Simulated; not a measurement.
# Pt4I4As4, PBE: a self-consistent calculation at fixed positions

Program: an electronic-structure code (development build), plane waves with its own PAW datasets. The cell is a known structure type with other elements put in, then strained and with its atoms displaced. It was generated, and needn't be a real material.

## Input

Lengths are in Å, energies in eV and positions fractional. Keys for the starting density, mixing and convergence are left out.

```yaml
crystal:
  lattice:
    - [8.719399, 0.044012, -0.077565]
    - [0.020858, 4.185054, 0.015533]
    - [-0.736396, 0.032877, 9.597662]
  atoms:
    - { symbol: Pt, position: [0.093637, 0.033544, 0.181368] }
    - { symbol: Pt, position: [0.403519, 0.545879, 0.319937] }
    - { symbol: Pt, position: [0.90461, 0.959346, 0.822709] }
    - { symbol: Pt, position: [0.598432, 0.457075, 0.684948] }
    - { symbol: I, position: [0.272415, 0.480031, 0.916014] }
    - { symbol: I, position: [0.222305, 0.998801, 0.579251] }
    - { symbol: I, position: [0.729743, 0.510426, 0.080043] }
    - { symbol: I, position: [0.77416, 0.01587, 0.416759] }
    - { symbol: As, position: [0.355295, 0.122255, 0.137033] }
    - { symbol: As, position: [0.142797, 0.638515, 0.362678] }
    - { symbol: As, position: [0.637234, 0.865731, 0.862694] }
    - { symbol: As, position: [0.861159, 0.377635, 0.644764] }
kpoints:
  mp_grid: { grid: [2, 4, 2], shift: [0.5, 0.5, 0.0] }
magnetization:
  spin_polarized: false
scf:
  occupations: { method: fermi_dirac }
  lower_state_search: "off"
hamiltonian:
  pseudopotentials: { kind: paw }
  xc: pbe
basis:
  ecutwfc: 420
```

## Result

- Free energy: -99565.6417 eV per cell, -8297.1368 eV per atom (its zero depends on the PAW datasets)
- Energy extrapolated to zero smearing: -99565.6366 eV per cell
- Valence electrons: 200
- k-points at the start of the run: 8
- Spin: not polarised

Electrons near each atom are the smooth valence density's integral over a sphere (radii in Å: Pt 1.40, I 1.40, As 1.40). The spheres may overlap, only waves up to 11 Å⁻¹ are summed, and the values aren't ionic charges.

| Atom | Electrons |
|---|---|
| Pt 1 | 16.90 |
| Pt 2 | 16.86 |
| Pt 3 | 16.86 |
| Pt 4 | 16.89 |
| I 5 | 15.04 |
| I 6 | 15.05 |
| I 7 | 15.05 |
| I 8 | 15.02 |
| As 9 | 13.97 |
| As 10 | 14.06 |
| As 11 | 14.00 |
| As 12 | 13.99 |

Long-wave Fourier components of the smooth valence density, as its integral over the cell times exp(-iG·r), in electrons:

| h k l | d, Å | Re | Im |
|---|---|---|---|
| 0 0 1 | 9.591 | 1.07 | 0.45 |
| 1 0 0 | 8.688 | 1.28 | -0.23 |
| 1 0 -1 | 6.731 | 28.8 | 1.30 |
| 1 0 1 | 6.181 | -43.2 | 0.76 |
| 0 0 2 | 4.795 | -18.5 | 2.01 |
| 1 0 -2 | 4.359 | 0.26 | 0.15 |
| 2 0 0 | 4.344 | -39.3 | -0.32 |
| 0 1 0 | 4.185 | 0.63 | 0.38 |
| 2 0 -1 | 4.090 | -0.65 | 0.19 |
| 1 0 2 | 4.054 | 0.09 | -2.04 |
| 0 1 1 | 3.846 | 1.36 | -2.24 |
| 2 0 1 | 3.836 | 0.89 | 1.72 |
| 0 1 -1 | 3.825 | -2.63 | 2.30 |
| 1 1 0 | 3.786 | 28.4 | -1.61 |

This state isn't known to be the ground state.
